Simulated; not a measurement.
# YOs2Si2, a composed functional: a self-consistent calculation at fixed positions

Program: an electronic-structure code (development build), plane waves with its own PAW datasets. The cell is strained, with displaced atoms. It was generated, and needn't be a real material.

## Input

Lengths are in Å, energies in eV and positions fractional. Keys for the starting density, mixing and convergence are left out.

```yaml
crystal:
  lattice:
    - [0.002032, 4.063817, 0.001723]
    - [4.156759, 0.002032, -0.021718]
    - [2.104842, 2.030906, -4.876826]
  atoms:
    - { symbol: "Y", position: [0.026322, 0.028765, 0.948528] }
    - { symbol: Os, position: [0.725638, 0.227426, 0.52692] }
    - { symbol: Os, position: [0.246535, 0.692383, 0.529227] }
    - { symbol: Si, position: [0.319673, 0.335391, 0.277827] }
    - { symbol: Si, position: [0.645235, 0.641804, 0.757353] }
kpoints:
  mp_grid: { grid: [3, 3, 2], shift: [0, 0, 0] }
magnetization:
  spin_polarized: false
scf:
  occupations: { method: cold, width: 0.0353 }
hamiltonian:
  pseudopotentials: { kind: paw }
  xc: { preset: r2scan0, exx: 0.079 }
basis:
  ecutwfc: 500
```

## Result

The hybrid ran on the mesh above. Its free energy and density were then corrected to a 5×5×4 mesh, by adding the change that an r2SCAN run showed between the two meshes.

- Free energy: -27933.3807 eV per cell, -5586.6761 eV per atom (its zero depends on the PAW datasets)
- Valence electrons: 51
- k-points at the start of the run: 10
- Spin: not polarised

Electrons near each atom are the smooth valence density's integral over a sphere (radii in Å: Y 1.40, Os 1.40, Si 1.40). The spheres may overlap, only waves up to 11 Å⁻¹ are summed, and the values aren't ionic charges.

| Atom | Electrons |
|---|---|
| Y 1 | 8.97 |
| Os 2 | 15.37 |
| Os 3 | 15.33 |
| Si 4 | 4.09 |
| Si 5 | 4.37 |

Long-wave Fourier components of the smooth valence density, as its integral over the cell times exp(-iG·r), in electrons:

| h k l | d, Å | Re | Im |
|---|---|---|---|
| 0 0 1 | 4.867 | -18.1 | 7.13 |
| 0 1 1 | 3.837 | 6.02 | 1.24 |
| 0 1 0 | 3.808 | 2.08 | -1.98 |
| 1 0 0 | 3.751 | 3.21 | -1.42 |
| 1 0 1 | 3.749 | 5.15 | 0.90 |
| 1 1 1 | 2.907 | -10.6 | -2.92 |
| 1 -1 0 | 2.904 | -10.2 | 3.08 |
| 0 1 2 | 2.571 | 3.24 | 1.92 |
| 0 1 -1 | 2.545 | 6.31 | -1.10 |
| 1 0 -1 | 2.537 | 5.55 | -1.51 |
| 1 0 2 | 2.534 | 3.31 | 2.17 |
| 1 1 2 | 2.503 | 18.9 | 0.99 |
| 1 -1 -1 | 2.503 | 18.3 | -1.11 |
| 1 1 0 | 2.489 | 17.1 | 3.44 |

This state isn't known to be the ground state.
